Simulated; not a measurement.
# Br4Na2Mn, r2SCAN with spin-orbit coupling: a self-consistent calculation at fixed positions

Program: an electronic-structure code (development build), plane waves with its own PAW datasets. The cell is a known structure type with other elements put in, at an estimated volume. It was generated, and needn't be a real material.

## Input

Lengths are in Å, energies in eV and positions fractional. Keys for the starting density, mixing and convergence are left out.

```yaml
crystal:
  lattice:
    - [0.0, 4.79639, 0.0]
    - [4.79639, 0.0, 0.0]
    - [2.398195, 2.398195, -7.664727]
  atoms:
    - { symbol: Br, position: [0.1546, 0.1546, 0.6908] }
    - { symbol: Br, position: [0.8454, 0.8454, 0.3092] }
    - { symbol: Na, position: [0.3551, 0.3551, 0.2898] }
    - { symbol: Na, position: [0.6449, 0.6449, 0.7102] }
    - { symbol: Br, position: [0.5, 0.0, 0.0] }
    - { symbol: Br, position: [0.0, 0.5, 0.0] }
    - { symbol: Mn, position: [0.0, 0.0, 0.0], spin: 4.5, spin_axis: [-0.938, 0.25603, 0.2337] }
kpoints:
  mp_grid: { grid: [4, 4, 3], shift: [0.5, 0.5, 0.5] }
magnetization:
  noncollinear: true
  spin_orbit: true
scf:
  occupations: { method: gaussian, width: 0.1381 }
hamiltonian:
  pseudopotentials: { kind: paw_fr }
  xc: r2scan
basis:
  ecutwfc: 500
```

## Result

- Free energy: -18045.9191 eV per cell, -2577.9884 eV per atom (its zero depends on the PAW datasets)
- Energy extrapolated to zero smearing: -18045.9191 eV per cell
- Valence electrons: 61
- k-points at the start of the run: 24
- Spin: spinor wavefunctions
- Total spin moment of the cell: about (-4.7, 1.3, 1.2) μB

Electrons near each atom are the smooth valence density's integral over a sphere (radii in Å: Br 1.40, Na 1.40, Mn 1.40). The spheres may overlap, only waves up to 11 Å⁻¹ are summed, and the values aren't ionic charges. The spin moments are the program's own, under a smooth weight round each atom that overlaps its neighbours', so an atom can show some of a neighbour's spin and they needn't add up to the total.

| Atom | Electrons | Spin moment (x, y, z), μB |
|---|---|---|
| Br 1 | 6.23 | -0.08, 0.02, 0.02 |
| Br 2 | 6.23 | -0.08, 0.02, 0.02 |
| Na 3 | 8.11 | -0.01, 0.00, 0.00 |
| Na 4 | 8.11 | -0.01, 0.00, 0.00 |
| Br 5 | 6.36 | -0.14, 0.04, 0.04 |
| Br 6 | 6.36 | -0.14, 0.04, 0.04 |
| Mn 7 | 14.67 | -3.82, 1.04, 0.95 |

Long-wave Fourier components of the smooth valence density, as its integral over the cell times exp(-iG·r), in electrons:

| h k l | d, Å | Re | Im |
|---|---|---|---|
| 0 0 1 | 7.665 | 17.6 | 0.00 |
| 0 1 0 | 4.578 | 8.68 | 0.00 |
| 0 1 1 | 4.578 | 8.68 | 0.00 |
| 1 0 0 | 4.578 | 8.68 | 0.00 |
| 1 0 1 | 4.578 | 8.68 | 0.00 |
| 0 0 2 | 3.832 | 1.21 | 0.00 |
| 0 1 2 | 3.497 | 16.7 | 0.00 |
| 0 1 -1 | 3.497 | 16.7 | 0.00 |
| 1 0 2 | 3.497 | 16.7 | 0.00 |
| 1 0 -1 | 3.497 | 16.7 | 0.00 |
| 1 1 1 | 3.392 | 24.8 | 0.00 |
| 1 -1 0 | 3.392 | 24.8 | 0.00 |
| 1 1 0 | 3.102 | -1.21 | 0.00 |
| 1 1 2 | 3.102 | -1.21 | 0.00 |

This state isn't known to be the ground state.
